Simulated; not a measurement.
# CdSnNa2S4, PBEsol: a self-consistent calculation at fixed positions

Program: an electronic-structure code (development build), plane waves with its own PAW datasets. The cell matches entry 7011307 of the Crystallography Open Database, at 0.976 times its volume per atom.

## Input

Lengths are in Å, energies in eV and positions fractional. Keys for the starting density, mixing and convergence are left out.

```yaml
crystal:
  lattice:
    - [4.603435, 4.672372, 0.0]
    - [4.603435, -4.672372, 0.0]
    - [4.610477, 0.0, -4.637923]
  atoms:
    - { symbol: Cd, position: [0.0054, 0.9946, 0.5] }
    - { symbol: Sn, position: [0.25505, 0.74495, 0.0] }
    - { symbol: Na, position: [0.7966, 0.2034, 0.0] }
    - { symbol: Na, position: [0.5373, 0.4627, 0.5] }
    - { symbol: S, position: [0.6156, 0.8502, 0.9741] }
    - { symbol: S, position: [0.1498, 0.3844, 0.0259] }
    - { symbol: S, position: [0.3335, 0.0803, 0.5618] }
    - { symbol: S, position: [0.9197, 0.6665, 0.4382] }
kpoints:
  mp_grid: { grid: [4, 4, 4], shift: [0.0, 0.0, 0.5] }
magnetization:
  spin_polarized: false
scf:
  occupations: { method: gaussian, width: 0.0257 }
  lower_state_search: "off"
hamiltonian:
  pseudopotentials: { kind: paw }
  xc: pbesol
basis:
  ecutwfc: 420
```

## Result

- Free energy: -20631.2041 eV per cell, -2578.9005 eV per atom (its zero depends on the PAW datasets)
- Energy extrapolated to zero smearing: -20631.2041 eV per cell
- Valence electrons: 76
- k-points at the start of the run: 20
- Spin: not polarised

Electrons near each atom are the smooth valence density's integral over a sphere (radii in Å: Cd 1.40, Sn 1.40, Na 1.40, S 1.32). The spheres may overlap, only waves up to 11 Å⁻¹ are summed, and the values aren't ionic charges.

| Atom | Electrons |
|---|---|
| Cd 1 | 18.85 |
| Sn 2 | 12.52 |
| Na 3 | 8.23 |
| Na 4 | 8.37 |
| S 5 | 5.38 |
| S 6 | 5.38 |
| S 7 | 5.38 |
| S 8 | 5.38 |

Long-wave Fourier components of the smooth valence density, as its integral over the cell times exp(-iG·r), in electrons:

| h k l | d, Å | Re | Im |
|---|---|---|---|
| 0 1 1 | 5.358 | -8.76 | 7.50 |
| 1 0 1 | 5.358 | -8.76 | -7.50 |
| 0 1 0 | 5.352 | 12.5 | 5.01 |
| 1 0 0 | 5.352 | 12.5 | -5.01 |
| 1 -1 0 | 4.672 | 6.99 | 0.28 |
| 0 0 1 | 4.638 | -5.46 | 0.00 |
| 1 1 1 | 4.603 | -5.49 | 0.00 |
| 1 -1 1 | 3.292 | -34.0 | 20.2 |
| 1 -1 -1 | 3.292 | -34.0 | 20.2 |
| 0 2 1 | 3.279 | -35.3 | 3.30 |
| 2 0 1 | 3.279 | -35.3 | -3.30 |
| 1 1 2 | 3.270 | 25.4 | 0.00 |
| 1 1 0 | 3.265 | 25.3 | 0.00 |
| 1 -2 -1 | 2.812 | -11.7 | -0.89 |

This state isn't known to be the ground state.
